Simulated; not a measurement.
# Li2ZrRhO6, a composed functional: a self-consistent calculation at fixed positions

Program: an electronic-structure code (development build), plane waves with its own PAW datasets. The cell is a known structure type with other elements put in, at an estimated volume. It was generated, and needn't be a real material.

## Input

Lengths are in Å, energies in eV and positions fractional. Keys for the starting density, mixing and convergence are left out.

```yaml
crystal:
  lattice:
    - [4.89753618, 0.0, 0.0]
    - [-2.44876809, 4.24139697, 0.0]
    - [-2.44876809, 1.41379933, 4.37072945]
  atoms:
    - { symbol: Li, position: [0.29, 0.71, 0.87] }
    - { symbol: Li, position: [0.76, 0.24, 0.28] }
    - { symbol: Zr, position: [0.993, 0.007, 0.979] }
    - { symbol: Rh, position: [0.5, 0.5, 0.5] }
    - { symbol: O, position: [0.126, 0.278, 0.231] }
    - { symbol: O, position: [0.722, 0.617, 0.231] }
    - { symbol: O, position: [0.383, 0.874, 0.231] }
    - { symbol: O, position: [0.228, 0.386, 0.728] }
    - { symbol: O, position: [0.614, 0.114, 0.728] }
    - { symbol: O, position: [0.886, 0.772, 0.728] }
kpoints:
  mp_grid: { grid: [5, 5, 4], shift: [0.5, 0.5, 0.0] }
magnetization:
  spin_polarized: false
scf:
  occupations: { method: gaussian, width: 0.0902 }
  lower_state_search: "off"
hamiltonian:
  pseudopotentials: { kind: paw }
  xc: { exchange: { b88: 0.8, slater: 0.2 }, correlation: pbe }
basis:
  ecutwfc: 420
```

## Result

- Free energy: -14340.6915 eV per cell, -1434.0692 eV per atom (its zero depends on the PAW datasets)
- Energy extrapolated to zero smearing: -14340.6793 eV per cell
- Valence electrons: 71
- k-points at the start of the run: 51
- Spin: not polarised

Electrons near each atom are the smooth valence density's integral over a sphere (radii in Å: Li 1.40, Zr 1.40, Rh 1.40, O 0.95). The spheres may overlap, only waves up to 11 Å⁻¹ are summed, and the values aren't ionic charges.

| Atom | Electrons |
|---|---|
| Li 1 | 4.17 |
| Li 2 | 4.18 |
| Zr 3 | 11.83 |
| Rh 4 | 17.58 |
| O 5 | 5.79 |
| O 6 | 5.79 |
| O 7 | 5.79 |
| O 8 | 5.81 |
| O 9 | 5.81 |
| O 10 | 5.81 |

Long-wave Fourier components of the smooth valence density, as its integral over the cell times exp(-iG·r), in electrons:

| h k l | d, Å | Re | Im |
|---|---|---|---|
| 0 0 1 | 4.371 | -4.12 | 0.44 |
| 1 0 0 | 4.035 | -5.60 | 0.00 |
| 1 -1 -1 | 4.035 | -5.60 | 0.00 |
| 0 1 0 | 4.035 | -5.60 | 0.00 |
| 0 1 1 | 3.561 | 18.2 | 4.03 |
| 1 0 -1 | 3.561 | 18.2 | -4.03 |
| 1 -1 0 | 3.561 | 18.2 | 4.03 |
| 0 1 -1 | 2.594 | 13.6 | 0.01 |
| 1 0 1 | 2.594 | 13.6 | -0.01 |
| 1 -1 -2 | 2.594 | 13.6 | 0.01 |
| 1 1 0 | 2.449 | 5.67 | 0.24 |
| 2 -1 -1 | 2.449 | 5.68 | -0.24 |
| 1 -2 -1 | 2.449 | 5.67 | 0.24 |
| 1 0 -2 | 2.231 | -4.59 | -1.72 |

This state isn't known to be the ground state.
